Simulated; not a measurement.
# InSiTe3, PBE: a self-consistent calculation at fixed positions

Program: an electronic-structure code (development build), plane waves with its own PAW datasets. The cell is strained, with displaced atoms. It was generated, and needn't be a real material.

## Input

Lengths are in Å, energies in eV and positions fractional. Keys for the starting density, mixing and convergence are left out.

```yaml
crystal:
  lattice:
    - [3.525724, 6.250363, -0.081095]
    - [-3.624832, 6.307583, -0.084779]
    - [0.003715, -0.096569, 7.302069]
  atoms:
    - { symbol: In, position: [0.337581, 0.323932, 0.514035] }
    - { symbol: Si, position: [0.012145, 0.97944, 0.371533] }
    - { symbol: Te, position: [0.000261, 0.67722, 0.244672] }
    - { symbol: Te, position: [0.334656, 0.992156, 0.239522] }
    - { symbol: Te, position: [0.649341, 0.353607, 0.234538] }
kpoints:
  mp_grid: { grid: [3, 3, 3], shift: [0.5, 0.5, 0.5] }
magnetization:
  spin_polarized: false
scf:
  occupations: { method: fermi_dirac }
  lower_state_search: "off"
hamiltonian:
  pseudopotentials: { kind: paw }
  xc: pbe
basis:
  ecutwfc: 420
```

## Result

- Free energy: -27171.6169 eV per cell, -5434.3234 eV per atom (its zero depends on the PAW datasets)
- Energy extrapolated to zero smearing: -27171.5219 eV per cell
- Valence electrons: 65
- k-points at the start of the run: 14
- Spin: not polarised

Electrons near each atom are the smooth valence density's integral over a sphere (radii in Å: In 1.40, Si 1.40, Te 1.40). The spheres may overlap, only waves up to 11 Å⁻¹ are summed, and the values aren't ionic charges.

| Atom | Electrons |
|---|---|
| In 1 | 11.27 |
| Si 2 | 3.11 |
| Te 3 | 14.07 |
| Te 4 | 13.99 |
| Te 5 | 13.93 |

Long-wave Fourier components of the smooth valence density, as the integral over the cell of the density times exp(-iG·r), in electrons:

| h k l | d, Å | Re | Im |
|---|---|---|---|
| 0 0 1 | 7.300 | -10.9 | -44.4 |
| 1 1 0 | 6.277 | -1.63 | 9.49 |
| 0 1 0 | 6.256 | -2.82 | -7.49 |
| 1 0 0 | 6.171 | -4.33 | -10.4 |
| 1 1 -1 | 4.823 | 5.17 | -5.65 |
| 0 1 -1 | 4.783 | -0.05 | 9.68 |
| 1 0 -1 | 4.742 | 3.13 | 9.87 |
| 0 1 1 | 4.718 | 5.85 | 6.69 |
| 1 1 1 | 4.698 | 3.72 | -12.2 |
| 1 0 1 | 4.684 | 2.91 | 7.95 |
| 0 0 2 | 3.650 | -23.8 | -4.01 |
| 1 2 0 | 3.637 | -7.68 | -25.9 |
| 2 1 0 | 3.587 | -6.38 | 27.6 |
| 1 -1 0 | 3.575 | -3.56 | -30.0 |

This state isn't known to be the ground state.
